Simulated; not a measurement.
# Rh2Sb2O8, r2SCAN: a self-consistent calculation at fixed positions

Program: an electronic-structure code (development build), plane waves with its own PAW datasets. The cell is a known structure type with other elements put in, at an estimated volume. It was generated, and needn't be a real material.

## Input

Lengths are in Å, energies in eV and positions fractional. Keys for the starting density, mixing and convergence are left out.

```yaml
crystal:
  lattice:
    - [4.67023532, 0.0, 0.0]
    - [0.0, 6.74622125, 0.0]
    - [-0.32012632, 0.0, 5.16007451]
  atoms:
    - { symbol: Rh, position: [0.7172, 0.25, 0.1101] }
    - { symbol: Rh, position: [0.2828, 0.75, 0.8899] }
    - { symbol: Sb, position: [0.2067, 0.25, 0.6782] }
    - { symbol: Sb, position: [0.7933, 0.75, 0.3218] }
    - { symbol: O, position: [0.8348, 0.25, 0.819] }
    - { symbol: O, position: [0.1652, 0.75, 0.181] }
    - { symbol: O, position: [0.3699, 0.25, 0.0375] }
    - { symbol: O, position: [0.6301, 0.75, 0.9625] }
    - { symbol: O, position: [0.8069, 0.0625, 0.2847] }
    - { symbol: O, position: [0.1931, 0.5625, 0.7153] }
    - { symbol: O, position: [0.1931, 0.9375, 0.7153] }
    - { symbol: O, position: [0.8069, 0.4375, 0.2847] }
kpoints:
  mp_grid: { grid: [4, 3, 4], shift: [0.0, 0.5, 0.0] }
magnetization:
  spin_polarized: false
scf:
  occupations: { method: fermi_dirac, width: 0.0608 }
  lower_state_search: "off"
hamiltonian:
  pseudopotentials: { kind: paw }
  xc: r2scan
basis:
  ecutwfc: 500
```

## Result

- Free energy: -30355.4231 eV per cell, -2529.6186 eV per atom (its zero depends on the PAW datasets)
- Energy extrapolated to zero smearing: -30355.4230 eV per cell
- Valence electrons: 112
- k-points at the start of the run: 20
- Spin: not polarised

Electrons near each atom are the smooth valence density's integral over a sphere (radii in Å: Rh 1.40, Sb 1.40, O 0.95). The spheres may overlap, only waves up to 11 Å⁻¹ are summed, and the values aren't ionic charges.

| Atom | Electrons |
|---|---|
| Rh 1 | 19.99 |
| Rh 2 | 19.99 |
| Sb 3 | 13.45 |
| Sb 4 | 13.45 |
| O 5 | 6.05 |
| O 6 | 6.05 |
| O 7 | 6.02 |
| O 8 | 6.02 |
| O 9 | 6.03 |
| O 10 | 6.03 |
| O 11 | 6.03 |
| O 12 | 6.03 |

Long-wave Fourier components of the smooth valence density, as the integral over the cell of the density times exp(-iG·r), in electrons:

| h k l | d, Å | Re | Im |
|---|---|---|---|
| 0 0 1 | 5.160 | 21.4 | 0.00 |
| 1 0 0 | 4.661 | 6.22 | 0.00 |
| 0 1 1 | 4.099 | 2.31 | 0.00 |
| 0 1 -1 | 4.099 | -2.31 | 0.00 |
| 1 1 0 | 3.835 | 12.5 | 0.00 |
| 1 -1 0 | 3.835 | -12.5 | 0.00 |
| 1 0 -1 | 3.571 | -52.1 | 0.00 |
| 0 2 0 | 3.373 | -47.4 | 0.00 |
| 1 0 1 | 3.357 | 27.3 | 0.00 |
| 1 1 -1 | 3.156 | 8.97 | 0.00 |
| 1 -1 -1 | 3.156 | -8.97 | 0.00 |
| 1 1 1 | 3.006 | 28.9 | 0.00 |
| 1 -1 1 | 3.006 | -28.9 | 0.00 |
| 0 2 1 | 2.823 | -22.5 | 0.00 |

This state isn't known to be the ground state.
